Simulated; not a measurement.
# NiSn2, HSE06: a self-consistent calculation at fixed positions

Program: an electronic-structure code (development build), plane waves with its own PAW datasets. The cell is a known structure type with other elements put in, at an estimated volume. It was generated, and needn't be a real material.

## Input

Lengths are in Å, energies in eV and positions fractional. Keys for the starting density, mixing and convergence are left out.

```yaml
crystal:
  lattice:
    - [3.611046, 0.0, 0.0]
    - [-1.805523, 3.127262, 0.0]
    - [0.0, 0.0, 5.95466]
  atoms:
    - { symbol: Ni, position: [0.0, 0.0, 0.0] }
    - { symbol: Sn, position: [0.6667, 0.3333, 0.2381] }
    - { symbol: Sn, position: [0.3333, 0.6667, 0.7619] }
kpoints:
  mp_grid: { grid: [4, 4, 2], shift: [0, 0, 0] }
magnetization:
  spin_polarized: false
scf:
  occupations: { method: gaussian, width: 0.1268 }
hamiltonian:
  pseudopotentials: { kind: paw }
  xc: hse06
basis:
  ecutwfc: 420
```

## Result

The hybrid ran on the mesh above. Its free energy and density were then corrected to a 6×6×3 mesh, by adding the change that a PBE run showed between the two meshes.

- Free energy: -17894.1894 eV per cell, -5964.7298 eV per atom (its zero depends on the PAW datasets)
- Valence electrons: 46
- k-points at the start of the run: 14
- Spin: not polarised

Electrons near each atom are the smooth valence density's integral over a sphere (radii in Å: Ni 1.38, Sn 1.40). The spheres may overlap, only waves up to 11 Å⁻¹ are summed, and the values aren't ionic charges.

| Atom | Electrons |
|---|---|
| Ni 1 | 18.04 |
| Sn 2 | 12.23 |
| Sn 3 | 12.23 |

Long-wave Fourier components of the smooth valence density, as its integral over the cell times exp(-iG·r), in electrons:

| h k l | d, Å | Re | Im |
|---|---|---|---|
| 0 0 1 | 5.955 | 18.4 | 0.00 |
| 1 0 0 | 3.127 | 5.62 | 0.00 |
| 0 1 0 | 3.127 | 5.62 | 0.00 |
| 1 -1 0 | 3.127 | 5.61 | 0.00 |
| 0 0 2 | 2.977 | -2.26 | 0.00 |
| 1 0 1 | 2.769 | 25.6 | 0.00 |
| 1 0 -1 | 2.769 | -0.45 | 0.00 |
| 0 1 1 | 2.769 | -0.45 | 0.00 |
| 0 1 -1 | 2.769 | 25.6 | 0.00 |
| 1 -1 1 | 2.769 | -0.45 | 0.00 |
| 1 -1 -1 | 2.769 | 25.6 | 0.00 |
| 0 1 2 | 2.156 | 15.3 | 0.00 |
| 0 1 -2 | 2.156 | 18.3 | 0.00 |
| 1 0 2 | 2.156 | 18.3 | 0.00 |

This state isn't known to be the ground state.
